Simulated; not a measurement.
# Tl6Ag2Cr2, PBE: a self-consistent calculation at fixed positions

Program: an electronic-structure code (development build), plane waves with its own PAW datasets. The cell is a known structure type with other elements put in, then strained and with its atoms displaced. It was generated, and needn't be a real material.

## Input

Lengths are in Å, energies in eV and positions fractional. Keys for the starting density, mixing and convergence are left out.

```yaml
crystal:
  lattice:
    - [3.42523, 5.681763, 0.095361]
    - [-3.314353, 5.617749, 0.039323]
    - [0.049868, 0.069199, 6.041037]
  atoms:
    - { symbol: Tl, position: [0.194335, 0.173414, 0.234363] }
    - { symbol: Tl, position: [0.842381, 0.350372, 0.726681] }
    - { symbol: Tl, position: [0.699854, 0.157329, 0.26531] }
    - { symbol: Tl, position: [0.843109, 0.86018, 0.777982] }
    - { symbol: Tl, position: [0.176192, 0.646249, 0.250393] }
    - { symbol: Tl, position: [0.349533, 0.817029, 0.752481] }
    - { symbol: Ag, position: [0.708372, 0.632308, 0.235915] }
    - { symbol: Ag, position: [0.348671, 0.329758, 0.767015] }
    - { symbol: Cr, position: [0.013502, 0.990172, 0.025052] }
    - { symbol: Cr, position: [0.023602, 0.006904, 0.494408] }
kpoints:
  mp_grid: { grid: [3, 3, 3], shift: [0.0, 0.5, 0.5] }
magnetization:
  spin_polarized: false
scf:
  occupations: { method: fermi_dirac }
  lower_state_search: "off"
hamiltonian:
  pseudopotentials: { kind: paw }
  xc: pbe
basis:
  ecutwfc: 420
```

## Result

- Free energy: -90590.3762 eV per cell, -9059.0376 eV per atom (its zero depends on the PAW datasets)
- Energy extrapolated to zero smearing: -90590.1980 eV per cell
- Valence electrons: 144
- k-points at the start of the run: 14
- Spin: not polarised

Electrons near each atom are the smooth valence density's integral over a sphere (radii in Å: Tl 1.40, Ag 1.40, Cr 1.40). The spheres may overlap, only waves up to 11 Å⁻¹ are summed, and the values aren't ionic charges.

| Atom | Electrons |
|---|---|
| Tl 1 | 11.49 |
| Tl 2 | 11.41 |
| Tl 3 | 11.57 |
| Tl 4 | 11.54 |
| Tl 5 | 11.47 |
| Tl 6 | 11.43 |
| Ag 7 | 17.85 |
| Ag 8 | 17.85 |
| Cr 9 | 14.20 |
| Cr 10 | 14.04 |

Long-wave Fourier components of the smooth valence density, as its integral over the cell times exp(-iG·r), in electrons:

| h k l | d, Å | Re | Im |
|---|---|---|---|
| 0 0 1 | 6.039 | 3.65 | -2.61 |
| 1 0 0 | 5.836 | 21.3 | -0.61 |
| 0 1 0 | 5.739 | 14.7 | -2.65 |
| 1 1 0 | 5.648 | 18.4 | -0.64 |
| 1 0 1 | 4.252 | 10.3 | -7.77 |
| 1 1 1 | 4.173 | -13.5 | 4.54 |
| 0 1 -1 | 4.164 | -8.19 | 1.88 |
| 0 1 1 | 4.156 | 8.15 | 4.35 |
| 1 0 -1 | 4.143 | -11.7 | 5.99 |
| 1 1 -1 | 4.078 | 6.76 | 2.49 |
| 1 -1 0 | 3.369 | 30.9 | -5.97 |
| 2 1 0 | 3.314 | 31.7 | -3.88 |
| 1 2 0 | 3.261 | 32.4 | 5.12 |
| 0 0 2 | 3.020 | -46.8 | -1.25 |

This state isn't known to be the ground state.
